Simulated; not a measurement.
# Ca2Ti2N3, PBE: a self-consistent calculation at fixed positions

Program: an electronic-structure code (development build), plane waves with its own PAW datasets. The cell is a crystal's, with a point defect. It was generated, and needn't be a real material.

## Input

Lengths are in Å, energies in eV and positions fractional. Keys for the starting density, mixing and convergence are left out.

```yaml
crystal:
  lattice:
    - [3.990008, 0.032631, -2.9e-05]
    - [0.02995, 3.632646, -0.00433]
    - [-5.6e-05, -0.009038, 7.654976]
  atoms:
    - { symbol: Ca, position: [0.260697, 0.748065, 0.846642] }
    - { symbol: Ca, position: [0.746973, 0.257266, 0.14763] }
    - { symbol: Ti, position: [0.240462, 0.750761, 0.41499] }
    - { symbol: Ti, position: [0.742403, 0.247995, 0.580051] }
    - { symbol: "N", position: [0.237086, 0.248544, 0.525097] }
    - { symbol: "N", position: [0.74554, 0.757473, 0.478874] }
    - { symbol: "N", position: [0.259698, 0.74915, 0.157284] }
kpoints:
  mp_grid: { grid: [5, 5, 3], shift: [0.0, 0.0, 0.0] }
magnetization:
  spin_polarized: false
scf:
  occupations: { method: fermi_dirac }
hamiltonian:
  pseudopotentials: { kind: paw }
  xc: pbe
total_charge: -2
basis:
  ecutwfc: 420
```

## Result

- Free energy: -9771.3356 eV per cell, -1395.9051 eV per atom (its zero depends on the PAW datasets)
- Energy extrapolated to zero smearing: -9771.2549 eV per cell
- Valence electrons: 61
- k-points at the start of the run: 38
- Spin: not polarised

Electrons near each atom are the smooth valence density's integral over a sphere (radii in Å: Ca 1.40, Ti 1.40, N 1.02). The spheres may overlap, only waves up to 11 Å⁻¹ are summed, and the values aren't ionic charges.

| Atom | Electrons |
|---|---|
| Ca 1 | 8.71 |
| Ca 2 | 8.64 |
| Ti 3 | 12.02 |
| Ti 4 | 11.85 |
| N 5 | 5.08 |
| N 6 | 5.09 |
| N 7 | 4.82 |

Long-wave Fourier components of the smooth valence density, as its integral over the cell times exp(-iG·r), in electrons:

| h k l | d, Å | Re | Im |
|---|---|---|---|
| 0 0 1 | 7.655 | -15.3 | -3.91 |
| 1 0 0 | 3.990 | -0.53 | -4.02 |
| 0 0 2 | 3.828 | 10.6 | -3.64 |
| 0 1 0 | 3.632 | -0.03 | 3.85 |
| 1 0 1 | 3.538 | -0.85 | -2.59 |
| 1 0 -1 | 3.538 | -0.62 | -1.73 |
| 0 1 -1 | 3.285 | -2.81 | 1.78 |
| 0 1 1 | 3.279 | 1.71 | 2.16 |
| 1 0 2 | 2.762 | 17.2 | 2.47 |
| 1 0 -2 | 2.762 | -16.4 | 1.51 |
| 1 1 0 | 2.708 | 20.6 | -0.04 |
| 1 -1 0 | 2.664 | -20.2 | 0.08 |
| 0 1 -2 | 2.638 | 20.1 | -2.04 |
| 0 1 2 | 2.632 | -19.4 | -1.71 |

This state isn't known to be the ground state.
